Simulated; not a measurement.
# S7SeSb8I8, a composed functional: a self-consistent calculation at fixed positions

Program: an electronic-structure code (development build), plane waves with its own PAW datasets. The cell is a crystal's, with a point defect. It was generated, and needn't be a real material.

## Input

Lengths are in Å, energies in eV and positions fractional. Keys for the starting density, mixing and convergence are left out.

```yaml
crystal:
  lattice:
    - [8.632368, -0.341907, -0.053388]
    - [-0.406745, 10.425125, 0.018102]
    - [-0.052319, 0.014912, 8.604378]
  atoms:
    - { symbol: S, position: [0.830594, 0.059645, 0.115637] }
    - { symbol: S, position: [0.835326, 0.058448, 0.619007] }
    - { symbol: S, position: [0.163502, 0.941711, 0.37051] }
    - { symbol: S, position: [0.164955, 0.941513, 0.869553] }
    - { symbol: Se, position: [0.335553, 0.443769, 0.121564] }
    - { symbol: S, position: [0.348451, 0.44135, 0.630314] }
    - { symbol: S, position: [0.664539, 0.563731, 0.369122] }
    - { symbol: S, position: [0.660026, 0.567214, 0.875213] }
    - { symbol: Sb, position: [0.105965, 0.132924, 0.121508] }
    - { symbol: Sb, position: [0.112998, 0.132783, 0.62677] }
    - { symbol: Sb, position: [0.874426, 0.865809, 0.36435] }
    - { symbol: Sb, position: [0.884119, 0.870096, 0.880998] }
    - { symbol: Sb, position: [0.615659, 0.375831, 0.129689] }
    - { symbol: Sb, position: [0.611961, 0.3732, 0.617862] }
    - { symbol: Sb, position: [0.374132, 0.628123, 0.375782] }
    - { symbol: Sb, position: [0.383472, 0.640032, 0.867609] }
    - { symbol: I, position: [0.514014, 0.823588, 0.138215] }
    - { symbol: I, position: [0.514573, 0.826672, 0.62822] }
    - { symbol: I, position: [0.487984, 0.163906, 0.37996] }
    - { symbol: I, position: [0.47672, 0.173536, 0.869155] }
    - { symbol: I, position: [0.017679, 0.675845, 0.121535] }
    - { symbol: I, position: [0.018649, 0.665641, 0.628708] }
    - { symbol: I, position: [0.982392, 0.318564, 0.38234] }
    - { symbol: I, position: [0.984727, 0.319241, 0.880788] }
kpoints:
  mp_grid: { grid: [2, 2, 2], shift: [0.0, 0.0, 0.0] }
magnetization:
  spin_polarized: false
scf:
  occupations: { method: methfessel_paxton, width: 0.0276 }
  lower_state_search: "off"
hamiltonian:
  pseudopotentials: { kind: paw }
  xc: { exchange: { rpbe: 0.69, slater: 0.31 }, correlation: pbe }
basis:
  ecutwfc: 420
```

## Result

- Free energy: -122688.0804 eV per cell, -5112.0033 eV per atom (its zero depends on the PAW datasets)
- Energy extrapolated to zero smearing: -122688.0804 eV per cell
- Valence electrons: 314
- k-points at the start of the run: 8
- Spin: not polarised

Electrons near each atom are the smooth valence density's integral over a sphere (radii in Å: S 1.32, Se 1.40, Sb 1.40, I 1.40). The spheres may overlap, only waves up to 11 Å⁻¹ are summed, and the values aren't ionic charges.

| Atom | Electrons |
|---|---|
| S 1 | 5.17 |
| S 2 | 5.15 |
| S 3 | 5.11 |
| S 4 | 5.15 |
| Se 5 | 14.92 |
| S 6 | 5.20 |
| S 7 | 5.11 |
| S 8 | 5.12 |
| Sb 9 | 12.82 |
| Sb 10 | 12.80 |
| Sb 11 | 12.74 |
| Sb 12 | 12.79 |
| Sb 13 | 12.81 |
| Sb 14 | 12.82 |
| Sb 15 | 12.76 |
| Sb 16 | 12.79 |
| I 17 | 15.03 |
| I 18 | 15.04 |
| I 19 | 15.02 |
| I 20 | 15.03 |
| I 21 | 15.02 |
| I 22 | 15.00 |
| I 23 | 15.03 |
| I 24 | 15.03 |

Long-wave Fourier components of the smooth valence density, as its integral over the cell times exp(-iG·r), in electrons:

| h k l | d, Å | Re | Im |
|---|---|---|---|
| 0 1 0 | 10.401 | -8.24 | -2.34 |
| 1 0 0 | 8.612 | -5.07 | -8.58 |
| 0 0 1 | 8.604 | 6.43 | -6.70 |
| 1 -1 0 | 6.905 | 24.6 | 9.66 |
| 0 1 1 | 6.638 | -6.26 | 4.92 |
| 0 1 -1 | 6.621 | -4.83 | -6.32 |
| 1 1 0 | 6.391 | 19.1 | 7.55 |
| 1 0 -1 | 6.124 | 2.67 | -9.13 |
| 1 0 1 | 6.050 | -2.01 | -3.02 |
| 1 -1 -1 | 5.416 | 3.42 | 8.83 |
| 1 -1 1 | 5.355 | 13.5 | -1.34 |
| 0 2 0 | 5.200 | -38.1 | 2.16 |
| 1 1 -1 | 5.149 | -4.75 | 8.55 |
| 1 1 1 | 5.113 | 8.88 | 4.53 |

This state isn't known to be the ground state.
